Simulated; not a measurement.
# Cs, r2SCAN: a self-consistent calculation at fixed positions

Program: an electronic-structure code (development build), plane waves with its own PAW datasets. The system is an isolated atom, molecule or cluster in a periodic box.

## Input

Lengths are in Å, energies in eV and positions fractional. Keys for the starting density, mixing and convergence are left out.

```yaml
crystal:
  lattice:
    - [10.185515, 0.0, 0.0]
    - [0.0, 9.428853, 0.0]
    - [0.0, 0.0, 10.145587]
  atoms:
    - { symbol: Cs, position: [0.850336, 0.510634, 0.350823] }
kpoints:
  mp_grid: { grid: [1, 1, 1], shift: [0.0, 0.0, 0.0] }
magnetization:
  spin_polarized: false
scf:
  occupations: { method: fermi_dirac }
  lower_state_search: "off"
hamiltonian:
  pseudopotentials: { kind: paw }
  xc: r2scan
basis:
  ecutwfc: 500
```

## Result

- Free energy: -5685.3604 eV per cell, -5685.3604 eV per atom (its zero depends on the PAW datasets)
- Energy extrapolated to zero smearing: -5685.2910 eV per cell
- Valence electrons: 9
- k-points at the start of the run: 1
- Spin: not polarised

Electrons near each atom are the smooth valence density's integral over a sphere (radii in Å: Cs 1.40). The spheres may overlap, only waves up to 11 Å⁻¹ are summed, and the values aren't ionic charges.

| Atom | Electrons |
|---|---|
| Cs 1 | 6.65 |

Long-wave Fourier components of the smooth valence density, as its integral over the cell times exp(-iG·r), in electrons:

| h k l | d, Å | Re | Im |
|---|---|---|---|
| 1 0 0 | 10.185 | 4.58 | 6.28 |
| 0 0 1 | 10.146 | -4.59 | -6.26 |
| 0 1 0 | 9.429 | -7.54 | 0.51 |
| 1 0 1 | 7.188 | 2.10 | -6.61 |
| 1 0 -1 | 7.188 | -6.94 | -0.02 |
| 1 1 0 | 6.919 | -4.37 | -5.21 |
| 1 -1 0 | 6.919 | -3.63 | -5.75 |
| 0 1 1 | 6.907 | 4.38 | 5.20 |
| 0 1 -1 | 6.907 | 3.65 | -5.73 |
| 1 1 1 | 5.716 | -1.47 | 6.01 |
| 1 1 -1 | 5.716 | 6.18 | -0.39 |
| 1 -1 1 | 5.716 | -2.26 | 5.76 |
| 1 -1 -1 | 5.716 | 6.17 | 0.43 |
| 2 0 0 | 5.093 | -1.77 | 5.51 |

This state isn't known to be the ground state.
